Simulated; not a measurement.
# Tl6As4, PBE0: a self-consistent calculation at fixed positions

Program: an electronic-structure code (development build), plane waves with its own PAW datasets. The cell is a known structure type with other elements put in, at an estimated volume. It was generated, and needn't be a real material.

## Input

Lengths are in Å, energies in eV and positions fractional. Keys for the starting density, mixing and convergence are left out.

```yaml
crystal:
  lattice:
    - [6.449045, 0.0, 0.0]
    - [0.0, 6.449045, 0.0]
    - [0.0, 0.0, 6.449045]
  atoms:
    - { symbol: Tl, position: [0.0, 0.5, 0.5] }
    - { symbol: Tl, position: [0.0, 0.5, 0.0] }
    - { symbol: Tl, position: [0.5, 0.0, 0.5] }
    - { symbol: Tl, position: [0.0, 0.0, 0.5] }
    - { symbol: Tl, position: [0.5, 0.0, 0.0] }
    - { symbol: Tl, position: [0.5, 0.5, 0.0] }
    - { symbol: As, position: [0.25, 0.25, 0.25] }
    - { symbol: As, position: [0.25, 0.75, 0.75] }
    - { symbol: As, position: [0.75, 0.75, 0.25] }
    - { symbol: As, position: [0.75, 0.25, 0.75] }
kpoints:
  mp_grid: { grid: [2, 2, 2], shift: [0, 0, 0] }
magnetization:
  spin_polarized: false
scf:
  occupations: { method: fermi_dirac, width: 0.0729 }
hamiltonian:
  pseudopotentials: { kind: paw }
  xc: pbe0
basis:
  ecutwfc: 420
```

## Result

The hybrid ran on the mesh above. Its free energy and density were then corrected to a 3×3×3 mesh, by adding the change that a PBE run showed between the two meshes.

- Free energy: -88092.7303 eV per cell, -8809.2730 eV per atom (its zero depends on the PAW datasets)
- Valence electrons: 138
- k-points at the start of the run: 4
- Spin: not polarised

Electrons near each atom are the smooth valence density's integral over a sphere (radii in Å: Tl 1.40, As 1.40). The spheres may overlap, only waves up to 11 Å⁻¹ are summed, and the values aren't ionic charges.

| Atom | Electrons |
|---|---|
| Tl 1 | 11.37 |
| Tl 2 | 11.37 |
| Tl 3 | 11.37 |
| Tl 4 | 11.37 |
| Tl 5 | 11.37 |
| Tl 6 | 11.37 |
| As 7 | 14.05 |
| As 8 | 14.05 |
| As 9 | 14.05 |
| As 10 | 14.05 |

Long-wave Fourier components of the smooth valence density, as its integral over the cell times exp(-iG·r), in electrons:

| h k l | d, Å | Re | Im |
|---|---|---|---|
| 0 1 1 | 4.560 | -19.0 | 0.00 |
| 0 1 -1 | 4.560 | -19.0 | 0.00 |
| 1 0 1 | 4.560 | -19.0 | 0.00 |
| 1 0 -1 | 4.560 | -19.0 | 0.00 |
| 1 1 0 | 4.560 | -19.0 | 0.00 |
| 1 -1 0 | 4.560 | -19.0 | 0.00 |
| 1 1 1 | 3.723 | 0.00 | 45.6 |
| 1 1 -1 | 3.723 | 0.00 | -45.6 |
| 1 -1 1 | 3.723 | 0.00 | -45.6 |
| 1 -1 -1 | 3.723 | 0.00 | 45.6 |
| 0 0 2 | 3.224 | 2.63 | 0.00 |
| 0 2 0 | 3.224 | 2.63 | 0.00 |
| 2 0 0 | 3.224 | 2.63 | 0.00 |
| 1 1 2 | 2.633 | -11.8 | 0.00 |

This state isn't known to be the ground state.
